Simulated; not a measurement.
# CdY, a composed functional: a self-consistent calculation at fixed positions

Program: an electronic-structure code (development build), plane waves with its own PAW datasets. The cell is a known structure type with other elements put in, at an estimated volume, with no exact symmetry. It was generated, and needn't be a real material.

## Input

Lengths are in Å, energies in eV and positions fractional. Keys for the starting density, mixing and convergence are left out.

```yaml
crystal:
  lattice:
    - [3.69920396, 0.02444076, -0.02174436]
    - [0.02444076, 3.71513861, -0.00118104]
    - [-0.02174436, -0.00118104, 3.70753296]
  atoms:
    - { symbol: Cd, position: [0.06633, 0.027193, 3.3e-05] }
    - { symbol: "Y", position: [0.471583, 0.526286, 0.480509] }
kpoints:
  mp_grid: { grid: [5, 5, 5], shift: [0.0, 0.5, 0.0] }
magnetization:
  spin_polarized: false
scf:
  occupations: { method: fermi_dirac }
  lower_state_search: "off"
hamiltonian:
  pseudopotentials: { kind: paw }
  xc: { exchange: r2scan, correlation: pbesol }
basis:
  ecutwfc: 500
```

## Result

- Free energy: -12143.9666 eV per cell, -6071.9833 eV per atom (its zero depends on the PAW datasets)
- Energy extrapolated to zero smearing: -12143.9378 eV per cell
- Valence electrons: 31
- k-points at the start of the run: 63
- Spin: not polarised

Electrons near each atom are the smooth valence density's integral over a sphere (radii in Å: Cd 1.40, Y 1.40). The spheres may overlap, only waves up to 11 Å⁻¹ are summed, and the values aren't ionic charges.

| Atom | Electrons |
|---|---|
| Cd 1 | 18.90 |
| Y 2 | 8.82 |

Long-wave Fourier components of the smooth valence density, as the integral over the cell of the density times exp(-iG·r), in electrons:

| h k l | d, Å | Re | Im |
|---|---|---|---|
| 0 1 0 | 3.715 | 8.71 | -1.54 |
| 0 0 1 | 3.707 | 8.91 | -0.80 |
| 1 0 0 | 3.699 | 7.66 | -7.36 |
| 1 1 0 | 2.639 | 14.6 | -6.72 |
| 1 0 -1 | 2.634 | 15.5 | -4.70 |
| 0 1 -1 | 2.625 | 16.2 | -3.30 |
| 0 1 1 | 2.623 | 16.4 | -2.26 |
| 1 -1 0 | 2.604 | 15.8 | -1.49 |
| 1 0 1 | 2.603 | 15.2 | -3.62 |
| 1 1 -1 | 2.159 | 4.97 | -5.17 |
| 1 1 1 | 2.141 | 4.94 | -5.95 |
| 1 -1 -1 | 2.139 | 6.36 | -3.14 |
| 1 -1 1 | 2.123 | 6.58 | -3.87 |
| 0 2 0 | 1.857 | 10.2 | -3.60 |

This state isn't known to be the ground state.
